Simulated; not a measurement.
# U2Y2O8, PBE: a self-consistent calculation at fixed positions

Program: an electronic-structure code (development build), plane waves with its own PAW datasets. The cell matches entry 1528340 of the Crystallography Open Database, at 1.004 times its volume per atom.

## Input

Lengths are in Å, energies in eV and positions fractional. Keys for the starting density, mixing and convergence are left out.

```yaml
crystal:
  lattice:
    - [5.25921577, 0.0, 0.0]
    - [0.0, 5.63973786, 0.0]
    - [0.0, 0.0, -5.52658261]
  atoms:
    - { symbol: U, position: [0.0, 0.0, 0.0] }
    - { symbol: U, position: [0.5, 0.5, 0.0] }
    - { symbol: "Y", position: [0.0, 0.5, 0.5] }
    - { symbol: "Y", position: [0.5, 0.0, 0.5] }
    - { symbol: O, position: [0.25, 0.25, 0.75] }
    - { symbol: O, position: [0.75, 0.75, 0.75] }
    - { symbol: O, position: [0.25, 0.75, 0.25] }
    - { symbol: O, position: [0.75, 0.25, 0.25] }
    - { symbol: O, position: [0.25, 0.25, 0.25] }
    - { symbol: O, position: [0.75, 0.75, 0.25] }
    - { symbol: O, position: [0.25, 0.75, 0.75] }
    - { symbol: O, position: [0.75, 0.25, 0.75] }
kpoints:
  mp_grid: { grid: [4, 3, 3], shift: [0.0, 0.0, 0.0] }
magnetization:
  spin_polarized: true
scf:
  occupations: { method: fermi_dirac }
hamiltonian:
  pseudopotentials: { kind: paw }
  xc: pbe
basis:
  ecutwfc: 420
```

## Result

- Free energy: -40438.3791 eV per cell, -3369.8649 eV per atom (its zero depends on the PAW datasets)
- Energy extrapolated to zero smearing: -40438.2270 eV per cell
- Valence electrons: 98
- k-points at the start of the run: 12
- Spin: collinear
- Total spin moment of the cell: about 2.0 μB

Electrons near each atom are the smooth valence density's integral over a sphere (radii in Å: U 1.40, Y 1.40, O 0.95). The spheres may overlap, only waves up to 11 Å⁻¹ are summed, and the values aren't ionic charges. The spin moments are the program's own, from other spheres that don't overlap.

| Atom | Electrons | Spin moment, μB |
|---|---|---|
| U 1 | 10.80 | 0.98 |
| U 2 | 10.80 | 0.98 |
| Y 3 | 8.92 | 0.00 |
| Y 4 | 8.92 | 0.00 |
| O 5 | 5.68 | -0.04 |
| O 6 | 5.68 | -0.04 |
| O 7 | 5.68 | -0.04 |
| O 8 | 5.68 | -0.04 |
| O 9 | 5.68 | -0.04 |
| O 10 | 5.68 | -0.04 |
| O 11 | 5.68 | -0.04 |
| O 12 | 5.68 | -0.04 |

Long-wave Fourier components of the smooth valence density, as the integral over the cell of the density times exp(-iG·r), in electrons:

| h k l | d, Å | Re | Im |
|---|---|---|---|
| 0 0 1 | 5.527 | 3.51 | 0.00 |
| 1 1 0 | 3.846 | 1.69 | 0.00 |
| 1 -1 0 | 3.846 | 1.69 | 0.00 |
| 1 1 1 | 3.157 | 22.9 | 0.00 |
| 1 1 -1 | 3.157 | 22.9 | 0.00 |
| 1 -1 1 | 3.157 | 22.9 | 0.00 |
| 1 -1 -1 | 3.157 | 22.9 | 0.00 |
| 0 2 0 | 2.820 | -15.4 | 0.00 |
| 0 0 2 | 2.763 | -15.5 | 0.00 |
| 2 0 0 | 2.630 | -15.5 | 0.00 |
| 0 2 1 | 2.512 | -0.74 | 0.00 |
| 0 2 -1 | 2.512 | -0.74 | 0.00 |
| 2 0 1 | 2.374 | -1.03 | 0.00 |
| 2 0 -1 | 2.374 | -1.03 | 0.00 |

This state isn't known to be the ground state. An open f shell has many self-consistent states, and a run often ends in a higher one.
